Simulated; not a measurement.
# Na3F3O3Mo, a composed functional: a self-consistent calculation at fixed positions

Program: an electronic-structure code (development build), plane waves with its own PAW datasets. The cell is strained, with displaced atoms. It was generated, and needn't be a real material.

## Input

Lengths are in Å, energies in eV and positions fractional. Keys for the starting density, mixing and convergence are left out.

```yaml
crystal:
  lattice:
    - [-0.030573, -3.212975, 4.457463]
    - [2.854407, -1.703027, -4.464746]
    - [5.900305, -0.093682, -0.103721]
  atoms:
    - { symbol: Na, position: [0.224026, 0.453477, 0.331334] }
    - { symbol: F, position: [0.819026, 0.96215, 0.690461] }
    - { symbol: F, position: [0.326093, 0.11686, 0.732693] }
    - { symbol: F, position: [0.108437, 0.437739, 0.725179] }
    - { symbol: O, position: [0.294945, 0.201937, 0.089364] }
    - { symbol: O, position: [0.705462, 0.96346, 0.151012] }
    - { symbol: O, position: [0.885645, 0.545019, 0.208955] }
    - { symbol: Mo, position: [0.058577, 0.058044, 0.915763] }
    - { symbol: Na, position: [0.722274, 0.480318, 0.816368] }
    - { symbol: Na, position: [0.505601, 0.981986, 0.462401] }
kpoints:
  mp_grid: { grid: [2, 3, 2], shift: [0, 0, 0] }
magnetization:
  spin_polarized: false
scf:
  occupations: { method: fermi_dirac }
hamiltonian:
  pseudopotentials: { kind: paw }
  xc:
    exchange: pbe
    correlation: pbe
    exx: { coeff: 0.407, omega: 0.166 }
basis:
  ecutwfc: 420
```

## Result

The hybrid ran on the mesh above. Its free energy and density were then corrected to a 4×5×4 mesh, by adding the change that a PBE run showed between the two meshes.

- Free energy: -13544.9120 eV per cell, -1354.4912 eV per atom (its zero depends on the PAW datasets)
- Valence electrons: 80
- k-points at the start of the run: 8
- Spin: not polarised

Electrons near each atom are the smooth valence density's integral over a sphere (radii in Å: Na 1.40, F 0.96, O 0.95, Mo 1.40). The spheres may overlap, only waves up to 11 Å⁻¹ are summed, and the values aren't ionic charges.

| Atom | Electrons |
|---|---|
| Na 1 | 8.47 |
| F 2 | 6.85 |
| F 3 | 7.05 |
| F 4 | 7.03 |
| O 5 | 5.78 |
| O 6 | 5.66 |
| O 7 | 5.63 |
| Mo 8 | 15.12 |
| Na 9 | 8.52 |
| Na 10 | 8.48 |

Long-wave Fourier components of the smooth valence density, as its integral over the cell times exp(-iG·r), in electrons:

| h k l | d, Å | Re | Im |
|---|---|---|---|
| 0 0 1 | 4.729 | 6.22 | 9.13 |
| 0 1 1 | 4.706 | 8.62 | 0.72 |
| 1 0 0 | 4.575 | 7.48 | -3.21 |
| 1 -1 0 | 4.428 | 7.56 | 3.39 |
| 1 -1 -1 | 4.041 | 8.70 | -19.0 |
| 1 0 1 | 3.999 | 8.67 | 8.36 |
| 0 1 0 | 3.925 | 8.09 | -12.7 |
| 0 1 2 | 2.951 | 18.1 | -5.49 |
| 1 0 -1 | 2.857 | 11.6 | -2.85 |
| 1 1 1 | 2.833 | 17.7 | -1.89 |
| 1 -2 -1 | 2.776 | 12.5 | -0.90 |
| 1 -1 1 | 2.771 | 20.2 | -1.89 |
| 2 -1 0 | 2.746 | 12.1 | 0.59 |
| 1 -1 -2 | 2.493 | -3.12 | 0.01 |

This state isn't known to be the ground state.
